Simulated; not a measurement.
# VO, a composed functional: a self-consistent calculation at fixed positions

Program: an electronic-structure code (development build), plane waves with its own PAW datasets. The cell is a known structure type with other elements put in, at an estimated volume. It was generated, and needn't be a real material.

## Input

Lengths are in Å, energies in eV and positions fractional. Keys for the starting density, mixing and convergence are left out.

```yaml
crystal:
  lattice:
    - [0.0, 2.261586, 2.261586]
    - [2.261586, 0.0, 2.261586]
    - [2.261586, 2.261586, 0.0]
  atoms:
    - { symbol: V, position: [0.0, 0.0, 0.0], spin: 2.0 }
    - { symbol: O, position: [0.5, 0.5, 0.5], spin: 0.0 }
kpoints:
  mp_grid: { grid: [4, 4, 4], shift: [0, 0, 0] }
magnetization:
  spin_polarized: true
scf:
  occupations: { method: fermi_dirac, width: 0.0156 }
hamiltonian:
  pseudopotentials: { kind: paw }
  xc:
    exchange: pbe
    correlation: pbe
    exx: [{ coeff: 0.31, omega: 1.034 }, { coeff: 0.068 }]
basis:
  ecutwfc: 420
```

## Result

The hybrid ran on the mesh above. Its free energy and density were then corrected to a 7×7×7 mesh, by adding the change that a PBE run showed between the two meshes.

- Free energy: -3479.7954 eV per cell, -1739.8977 eV per atom (its zero depends on the PAW datasets)
- Valence electrons: 19
- k-points at the start of the run: 8
- Spin: collinear
- Total spin moment of the cell: about 3.0 μB

Electrons near each atom are the smooth valence density's integral over a sphere (radii in Å: V 1.40, O 0.95). The spheres may overlap, only waves up to 11 Å⁻¹ are summed, and the values aren't ionic charges. The spin moments are the program's own, from other spheres that don't overlap.

| Atom | Electrons | Spin moment, μB |
|---|---|---|
| V 1 | 12.00 | 2.38 |
| O 2 | 5.70 | 0.07 |

Long-wave Fourier components of the smooth valence density, as its integral over the cell times exp(-iG·r), in electrons:

| h k l | d, Å | Re | Im |
|---|---|---|---|
| 0 0 1 | 2.611 | 3.51 | 0.00 |
| 0 1 0 | 2.611 | 3.51 | 0.00 |
| 1 0 0 | 2.611 | 3.51 | 0.00 |
| 1 1 1 | 2.611 | 3.51 | 0.00 |
| 0 1 1 | 2.262 | 10.2 | 0.00 |
| 1 0 1 | 2.262 | 10.2 | 0.00 |
| 1 1 0 | 2.262 | 10.2 | 0.00 |
| 1 2 1 | 1.599 | 6.33 | 0.00 |
| 2 1 1 | 1.599 | 6.33 | 0.00 |
| 0 1 -1 | 1.599 | 6.33 | 0.00 |
| 1 0 -1 | 1.599 | 6.33 | 0.00 |
| 1 1 2 | 1.599 | 6.33 | 0.00 |
| 1 -1 0 | 1.599 | 6.33 | 0.00 |
| 0 1 2 | 1.364 | 1.74 | 0.00 |

This state isn't known to be the ground state.
